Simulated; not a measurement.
# Y4Rh4Pb2, a composed functional: a self-consistent calculation at fixed positions

Program: an electronic-structure code (development build), plane waves with its own PAW datasets. The cell is a known structure type with other elements put in, at an estimated volume. It was generated, and needn't be a real material.

## Input

Lengths are in Å, energies in eV and positions fractional. Keys for the starting density, mixing and convergence are left out.

```yaml
crystal:
  lattice:
    - [7.789901, 0.0, 0.0]
    - [0.0, 7.789901, 0.0]
    - [0.0, 0.0, 3.708223]
  atoms:
    - { symbol: "Y", position: [0.1734, 0.6734, 0.5] }
    - { symbol: "Y", position: [0.3266, 0.1734, 0.5] }
    - { symbol: "Y", position: [0.8266, 0.3266, 0.5] }
    - { symbol: "Y", position: [0.6734, 0.8266, 0.5] }
    - { symbol: Rh, position: [0.3749, 0.8749, 0.0] }
    - { symbol: Rh, position: [0.1251, 0.3749, 0.0] }
    - { symbol: Rh, position: [0.6251, 0.1251, 0.0] }
    - { symbol: Rh, position: [0.8749, 0.6251, 0.0] }
    - { symbol: Pb, position: [0.0, 0.0, 0.0] }
    - { symbol: Pb, position: [0.5, 0.5, 0.0] }
kpoints:
  mp_grid: { grid: [3, 3, 5], shift: [0.0, 0.0, 0.0] }
magnetization:
  spin_polarized: false
scf:
  occupations: { method: fermi_dirac }
  lower_state_search: "off"
hamiltonian:
  pseudopotentials: { kind: paw }
  xc: { exchange: slater, correlation: lda }
basis:
  ecutwfc: 420
```

## Result

- Free energy: -63308.0047 eV per cell, -6330.8005 eV per atom (its zero depends on the PAW datasets)
- Energy extrapolated to zero smearing: -63307.8857 eV per cell
- Valence electrons: 140
- k-points at the start of the run: 9
- Spin: not polarised

Electrons near each atom are the smooth valence density's integral over a sphere (radii in Å: Y 1.40, Rh 1.40, Pb 1.40). The spheres may overlap, only waves up to 11 Å⁻¹ are summed, and the values aren't ionic charges.

| Atom | Electrons |
|---|---|
| Y 1 | 8.92 |
| Y 2 | 8.92 |
| Y 3 | 8.92 |
| Y 4 | 8.92 |
| Rh 5 | 16.25 |
| Rh 6 | 16.25 |
| Rh 7 | 16.25 |
| Rh 8 | 16.25 |
| Pb 9 | 12.10 |
| Pb 10 | 12.10 |

Long-wave Fourier components of the smooth valence density, as its integral over the cell times exp(-iG·r), in electrons:

| h k l | d, Å | Re | Im |
|---|---|---|---|
| 1 1 0 | 5.508 | -14.1 | 0.00 |
| 1 -1 0 | 5.508 | -14.1 | 0.00 |
| 0 2 0 | 3.895 | 3.20 | 0.00 |
| 2 0 0 | 3.895 | 3.20 | 0.00 |
| 0 0 1 | 3.708 | 42.3 | 0.00 |
| 1 2 0 | 3.484 | 16.2 | 0.00 |
| 1 -2 0 | 3.484 | -16.2 | 0.00 |
| 2 1 0 | 3.484 | -16.2 | 0.00 |
| 2 -1 0 | 3.484 | 16.2 | 0.00 |
| 1 1 1 | 3.076 | -1.84 | 0.00 |
| 1 1 -1 | 3.076 | -1.84 | 0.00 |
| 1 -1 1 | 3.076 | -1.84 | 0.00 |
| 1 -1 -1 | 3.076 | -1.84 | 0.00 |
| 2 2 0 | 2.754 | 19.9 | 0.00 |

This state isn't known to be the ground state.
